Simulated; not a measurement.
# Se2Cr, a composed functional: a self-consistent calculation at fixed positions

Program: an electronic-structure code (development build), plane waves with its own PAW datasets. The cell is strained, with displaced atoms. It was generated, and needn't be a real material.

## Input

Lengths are in Å, energies in eV and positions fractional. Keys for the starting density, mixing and convergence are left out.

```yaml
crystal:
  lattice:
    - [3.026508, 1.792197, 0.016342]
    - [3.087586, -1.896733, -0.039652]
    - [1.076949, -0.195108, -11.873669]
  atoms:
    - { symbol: Se, position: [0.361286, 0.299533, 0.136233] }
    - { symbol: Se, position: [0.739947, 0.660704, 0.895932] }
    - { symbol: Cr, position: [0.935105, 0.019456, 0.986315], spin: 3.0 }
kpoints:
  mp_grid: { grid: [4, 3, 1], shift: [0, 0, 0] }
magnetization:
  spin_polarized: true
scf:
  occupations: { method: gaussian, width: 0.027 }
hamiltonian:
  pseudopotentials: { kind: paw }
  xc:
    exchange: pbe
    correlation: pbe
    exx: [{ coeff: 0.194, omega: 0.405 }, { coeff: 0.102 }]
basis:
  ecutwfc: 420
```

## Result

The hybrid ran on the mesh above. Its free energy and density were then corrected to a 6×6×2 mesh, by adding the change that a PBE run showed between the two meshes.

- Free energy: -14317.6391 eV per cell, -4772.5464 eV per atom (its zero depends on the PAW datasets)
- Valence electrons: 46
- k-points at the start of the run: 7
- Spin: collinear
- Total spin moment of the cell: about 2.2 μB

Electrons near each atom are the smooth valence density's integral over a sphere (radii in Å: Se 1.40, Cr 1.40). The spheres may overlap, only waves up to 11 Å⁻¹ are summed, and the values aren't ionic charges. The spin moments are the program's own, from other spheres that don't overlap.

| Atom | Electrons | Spin moment, μB |
|---|---|---|
| Se 1 | 14.80 | -0.40 |
| Se 2 | 15.35 | -0.18 |
| Cr 3 | 13.59 | 2.58 |

Long-wave Fourier components of the smooth valence density, as its integral over the cell times exp(-iG·r), in electrons:

| h k l | d, Å | Re | Im |
|---|---|---|---|
| 0 0 1 | 11.866 | 36.0 | -1.14 |
| 0 0 2 | 5.933 | 13.9 | 1.76 |
| 0 0 3 | 3.955 | -4.83 | 7.56 |
| 0 1 0 | 3.197 | 0.18 | -2.31 |
| 0 1 1 | 3.146 | -11.1 | -0.82 |
| 1 0 0 | 3.111 | 0.92 | 6.48 |
| 1 1 0 | 3.042 | -5.70 | 5.54 |
| 0 1 -1 | 3.030 | 15.8 | -0.37 |
| 1 0 1 | 3.026 | -9.84 | 12.6 |
| 1 1 1 | 3.016 | 8.72 | 3.39 |
| 1 0 -1 | 2.993 | 16.6 | 1.35 |
| 0 0 4 | 2.966 | -10.9 | 11.5 |
| 0 1 2 | 2.907 | -10.6 | 1.96 |
| 1 1 -1 | 2.883 | -12.1 | 3.79 |

This state isn't known to be the ground state.
